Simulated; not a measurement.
# La2SiMgO6, a composed functional: a self-consistent calculation at fixed positions

Program: an electronic-structure code (development build), plane waves with its own PAW datasets. The cell is a known structure type with other elements put in, then strained and with its atoms displaced. It was generated, and needn't be a real material.

## Input

Lengths are in Å, energies in eV and positions fractional. Keys for the starting density, mixing and convergence are left out.

```yaml
crystal:
  lattice:
    - [2.526349, 1.782487, 4.48776]
    - [-3.085755, 1.877717, 4.800672]
    - [-0.197232, -3.044919, 4.423852]
  atoms:
    - { symbol: La, position: [0.75363, 0.747716, 0.754518] }
    - { symbol: Si, position: [0.510976, 0.500719, 0.511679] }
    - { symbol: Mg, position: [0.990105, 0.014307, 0.002197] }
    - { symbol: O, position: [0.685602, 0.252003, 0.800673] }
    - { symbol: O, position: [0.782453, 0.695815, 0.271484] }
    - { symbol: O, position: [0.256714, 0.78681, 0.677747] }
    - { symbol: O, position: [0.193841, 0.314345, 0.741387] }
    - { symbol: O, position: [0.714251, 0.225426, 0.332823] }
    - { symbol: O, position: [0.31764, 0.749926, 0.196842] }
    - { symbol: La, position: [0.236768, 0.258586, 0.243482] }
kpoints:
  mp_grid: { grid: [4, 4, 4], shift: [0.5, 0.0, 0.0] }
magnetization:
  spin_polarized: false
scf:
  occupations: { method: fermi_dirac }
  lower_state_search: "off"
hamiltonian:
  pseudopotentials: { kind: paw }
  xc:
    exchange: { pbe: { weight: 1.0, kappa: 0.752, mu: 0.1921 } }
    correlation: pbesol
basis:
  ecutwfc: 420
```

## Result

- Free energy: -18432.8642 eV per cell, -1843.2864 eV per atom (its zero depends on the PAW datasets)
- Energy extrapolated to zero smearing: -18432.8642 eV per cell
- Valence electrons: 72
- k-points at the start of the run: 32
- Spin: not polarised

Electrons near each atom are the smooth valence density's integral over a sphere (radii in Å: La 1.40, Si 1.40, Mg 1.40, O 0.95). The spheres may overlap, only waves up to 11 Å⁻¹ are summed, and the values aren't ionic charges.

| Atom | Electrons |
|---|---|
| La 1 | 8.15 |
| Si 2 | 4.85 |
| Mg 3 | 9.74 |
| O 4 | 5.79 |
| O 5 | 5.69 |
| O 6 | 5.70 |
| O 7 | 5.67 |
| O 8 | 5.70 |
| O 9 | 5.71 |
| La 10 | 8.12 |

Long-wave Fourier components of the smooth valence density, as its integral over the cell times exp(-iG·r), in electrons:

| h k l | d, Å | Re | Im |
|---|---|---|---|
| 0 1 0 | 4.828 | 3.70 | -0.66 |
| 1 1 1 | 4.537 | 2.90 | -0.16 |
| 0 0 1 | 4.455 | 4.10 | 0.27 |
| 1 0 0 | 4.447 | 4.10 | 0.76 |
| 1 1 0 | 4.128 | 6.76 | -0.58 |
| 0 1 1 | 4.011 | 7.65 | -0.79 |
| 1 0 1 | 3.737 | 7.07 | 0.65 |
| 1 2 1 | 2.997 | 7.40 | -0.81 |
| 0 1 -1 | 2.835 | 5.55 | -0.66 |
| 1 -1 0 | 2.792 | 4.83 | 0.98 |
| 1 0 -1 | 2.770 | 5.51 | -1.28 |
| 2 1 1 | 2.710 | 6.90 | 0.74 |
| 1 1 2 | 2.679 | 7.36 | -0.59 |
| 1 2 0 | 2.560 | 17.0 | -0.74 |

This state isn't known to be the ground state.
